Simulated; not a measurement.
# Ba2Cd2Sb2F2, r2SCAN: a self-consistent calculation at fixed positions

Program: an electronic-structure code (development build), plane waves with its own PAW datasets. The cell is a known structure type with other elements put in, at an estimated volume, with no exact symmetry. It was generated, and needn't be a real material.

## Input

Lengths are in Å, energies in eV and positions fractional. Keys for the starting density, mixing and convergence are left out.

```yaml
crystal:
  lattice:
    - [4.64418822, 0.05295866, 0.03175898]
    - [0.05295866, 4.6246151, -0.02672999]
    - [0.06755222, -0.05685548, 9.97343655]
  atoms:
    - { symbol: Ba, position: [0.269961, 0.257065, 0.374034] }
    - { symbol: Ba, position: [0.756517, 0.762631, 0.620875] }
    - { symbol: Cd, position: [0.283114, 0.760693, 0.99421] }
    - { symbol: Cd, position: [0.76134, 0.243777, 0.995199] }
    - { symbol: Sb, position: [0.191782, 0.231427, 0.826411] }
    - { symbol: Sb, position: [0.782748, 0.731195, 0.171055] }
    - { symbol: F, position: [0.233842, 0.709212, 0.514295] }
    - { symbol: F, position: [0.759873, 0.191624, 0.494303] }
kpoints:
  mp_grid: { grid: [4, 4, 2], shift: [0.5, 0.0, 0.0] }
magnetization:
  spin_polarized: false
scf:
  occupations: { method: fermi_dirac }
  lower_state_search: "off"
hamiltonian:
  pseudopotentials: { kind: paw }
  xc: r2scan
basis:
  ecutwfc: 500
```

## Result

- Free energy: -43092.6207 eV per cell, -5386.5776 eV per atom (its zero depends on the PAW datasets)
- Energy extrapolated to zero smearing: -43092.6201 eV per cell
- Valence electrons: 104
- k-points at the start of the run: 16
- Spin: not polarised

Electrons near each atom are the smooth valence density's integral over a sphere (radii in Å: Ba 1.40, Cd 1.40, Sb 1.40, F 0.96). The spheres may overlap, only waves up to 11 Å⁻¹ are summed, and the values aren't ionic charges.

| Atom | Electrons |
|---|---|
| Ba 1 | 7.33 |
| Ba 2 | 7.38 |
| Cd 3 | 18.73 |
| Cd 4 | 18.79 |
| Sb 5 | 13.26 |
| Sb 6 | 13.20 |
| F 7 | 6.75 |
| F 8 | 6.75 |

Long-wave Fourier components of the smooth valence density, as its integral over the cell times exp(-iG·r), in electrons:

| h k l | d, Å | Re | Im |
|---|---|---|---|
| 0 0 1 | 9.972 | 25.3 | 1.56 |
| 0 0 2 | 4.986 | 33.3 | 1.32 |
| 1 0 0 | 4.643 | 4.95 | 0.93 |
| 0 1 0 | 4.623 | 2.64 | 0.21 |
| 1 0 1 | 4.231 | 12.5 | 2.66 |
| 0 1 -1 | 4.213 | -10.5 | -2.85 |
| 1 0 -1 | 4.187 | -12.3 | -1.67 |
| 0 1 1 | 4.176 | 12.2 | 2.44 |
| 1 0 2 | 3.422 | 18.6 | 0.91 |
| 0 1 -2 | 3.410 | -23.7 | -1.30 |
| 1 0 -2 | 3.375 | -26.5 | 0.38 |
| 0 1 2 | 3.371 | 27.7 | 2.52 |
| 0 0 3 | 3.324 | 3.52 | 3.62 |
| 1 1 0 | 3.314 | 12.9 | -3.06 |

This state isn't known to be the ground state.
